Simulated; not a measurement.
# Sr2C4FeI2, PBE: a self-consistent calculation at fixed positions

Program: an electronic-structure code (development build), plane waves with its own PAW datasets. The cell is a stack of two films. It was generated, and needn't be a real material.

## Input

Lengths are in Å, energies in eV and positions fractional. Keys for the starting density, mixing and convergence are left out.

```yaml
crystal:
  lattice:
    - [7.023097, -0.003825, -0.006026]
    - [0.573498, 4.041428, 0.054814]
    - [-0.006977, 0.112872, 8.035546]
  atoms:
    - { symbol: Sr, position: [0.498639, 0.20087, 0.131891] }
    - { symbol: Sr, position: [0.003262, 0.958426, 0.359638] }
    - { symbol: C, position: [0.809745, 0.555885, 0.190922] }
    - { symbol: C, position: [0.284015, 0.281917, 0.431737] }
    - { symbol: C, position: [0.214041, 0.837755, 0.05938] }
    - { symbol: C, position: [0.723421, 0.62759, 0.323574] }
    - { symbol: Fe, position: [0.94532, 0.414114, 0.917678] }
    - { symbol: I, position: [0.194736, 0.444874, 0.632583] }
    - { symbol: I, position: [0.68946, 0.936713, 0.780084] }
kpoints:
  mp_grid: { grid: [3, 5, 3], shift: [0.0, 0.5, 0.5] }
magnetization:
  spin_polarized: false
scf:
  occupations: { method: fermi_dirac }
  lower_state_search: "off"
hamiltonian:
  pseudopotentials: { kind: paw }
  xc: pbe
basis:
  ecutwfc: 420
```

## Result

- Free energy: -27586.9146 eV per cell, -3065.2127 eV per atom (its zero depends on the PAW datasets)
- Energy extrapolated to zero smearing: -27586.7048 eV per cell
- Valence electrons: 86
- k-points at the start of the run: 23
- Spin: not polarised

Electrons near each atom are the smooth valence density's integral over a sphere (radii in Å: Sr 1.40, C 1.06, Fe 1.40, I 1.40). The spheres may overlap, only waves up to 11 Å⁻¹ are summed, and the values aren't ionic charges.

| Atom | Electrons |
|---|---|
| Sr 1 | 7.99 |
| Sr 2 | 8.10 |
| C 3 | 4.21 |
| C 4 | 3.70 |
| C 5 | 3.11 |
| C 6 | 4.20 |
| Fe 7 | 14.96 |
| I 8 | 15.39 |
| I 9 | 15.07 |

Long-wave Fourier components of the smooth valence density, as its integral over the cell times exp(-iG·r), in electrons:

| h k l | d, Å | Re | Im |
|---|---|---|---|
| 0 0 1 | 8.033 | 5.75 | 11.4 |
| 1 0 0 | 6.954 | 14.2 | 4.55 |
| 1 0 -1 | 5.272 | 2.35 | 10.9 |
| 1 0 1 | 5.243 | -2.32 | 19.0 |
| 0 1 0 | 4.041 | -7.45 | -7.40 |
| 0 0 2 | 4.017 | -7.61 | 4.24 |
| 1 1 0 | 3.728 | -23.7 | 10.3 |
| 0 1 1 | 3.651 | 0.72 | -6.92 |
| 0 1 -1 | 3.570 | -1.71 | 1.67 |
| 1 0 -2 | 3.487 | 26.5 | -27.0 |
| 2 0 0 | 3.477 | -6.07 | -6.51 |
| 1 0 2 | 3.470 | -9.62 | -0.36 |
| 1 1 1 | 3.411 | -11.7 | -27.5 |
| 1 1 -1 | 3.353 | 5.15 | 4.95 |

This state isn't known to be the ground state.
